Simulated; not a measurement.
# Cs2Tm2Zn2Te6, PBE: a self-consistent calculation at fixed positions

Program: an electronic-structure code (development build), plane waves with its own PAW datasets. The cell is strained, with displaced atoms. It was generated, and needn't be a real material.

## Input

Lengths are in Å, energies in eV and positions fractional. Keys for the starting density, mixing and convergence are left out.

```yaml
crystal:
  lattice:
    - [4.258112, -0.017013, -0.006506]
    - [2.161758, -8.156787, 0.046385]
    - [0.017235, 0.068408, -11.434683]
  atoms:
    - { symbol: Cs, position: [0.750544, 0.513279, 0.748438] }
    - { symbol: Cs, position: [0.251595, 0.494789, 0.249859] }
    - { symbol: Tm, position: [0.004529, 0.002039, 0.000463] }
    - { symbol: Tm, position: [0.006258, 0.000101, 0.496115] }
    - { symbol: Zn, position: [0.454563, 0.07451, 0.7498] }
    - { symbol: Zn, position: [0.548396, 0.916919, 0.246745] }
    - { symbol: Te, position: [0.383965, 0.239625, 0.94395] }
    - { symbol: Te, position: [0.624325, 0.756472, 0.442044] }
    - { symbol: Te, position: [0.61717, 0.757594, 0.055062] }
    - { symbol: Te, position: [0.387462, 0.245709, 0.55491] }
    - { symbol: Te, position: [0.047167, 0.881581, 0.754438] }
    - { symbol: Te, position: [0.93431, 0.118325, 0.251262] }
kpoints:
  mp_grid: { grid: [5, 3, 2], shift: [0.5, 0.0, 0.5] }
magnetization:
  spin_polarized: false
scf:
  occupations: { method: fermi_dirac }
  lower_state_search: "off"
hamiltonian:
  pseudopotentials: { kind: paw }
  xc: pbe
basis:
  ecutwfc: 420
```

## Result

- Free energy: -85693.6829 eV per cell, -7141.1402 eV per atom (its zero depends on the PAW datasets)
- Energy extrapolated to zero smearing: -85693.2565 eV per cell
- Valence electrons: 184
- k-points at the start of the run: 15
- Spin: not polarised

Electrons near each atom are the smooth valence density's integral over a sphere (radii in Å: Cs 1.40, Tm 1.40, Zn 1.40, Te 1.40). The spheres may overlap, only waves up to 11 Å⁻¹ are summed, and the values aren't ionic charges.

| Atom | Electrons |
|---|---|
| Cs 1 | 6.69 |
| Cs 2 | 6.69 |
| Tm 3 | 20.93 |
| Tm 4 | 20.90 |
| Zn 5 | 11.33 |
| Zn 6 | 11.34 |
| Te 7 | 14.24 |
| Te 8 | 14.23 |
| Te 9 | 14.24 |
| Te 10 | 14.21 |
| Te 11 | 14.26 |
| Te 12 | 14.24 |

Long-wave Fourier components of the smooth valence density, as its integral over the cell times exp(-iG·r), in electrons:

| h k l | d, Å | Re | Im |
|---|---|---|---|
| 0 0 1 | 11.434 | 0.52 | -0.80 |
| 0 1 0 | 8.148 | 72.2 | 0.63 |
| 0 1 -1 | 6.674 | -8.94 | 0.61 |
| 0 1 1 | 6.598 | 11.0 | 0.08 |
| 0 0 2 | 5.717 | 20.8 | 1.77 |
| 0 1 -2 | 4.707 | 14.9 | -2.73 |
| 0 1 2 | 4.654 | 14.1 | 0.29 |
| 1 1 0 | 4.128 | 5.43 | 0.12 |
| 1 0 0 | 4.112 | 5.08 | 0.93 |
| 0 2 0 | 4.074 | 11.5 | -0.49 |
| 1 1 -1 | 3.883 | 14.5 | 0.38 |
| 1 1 1 | 3.882 | -14.8 | -1.70 |
| 1 0 1 | 3.877 | 14.9 | -0.53 |
| 1 0 -1 | 3.862 | -15.2 | -0.25 |

This state isn't known to be the ground state.
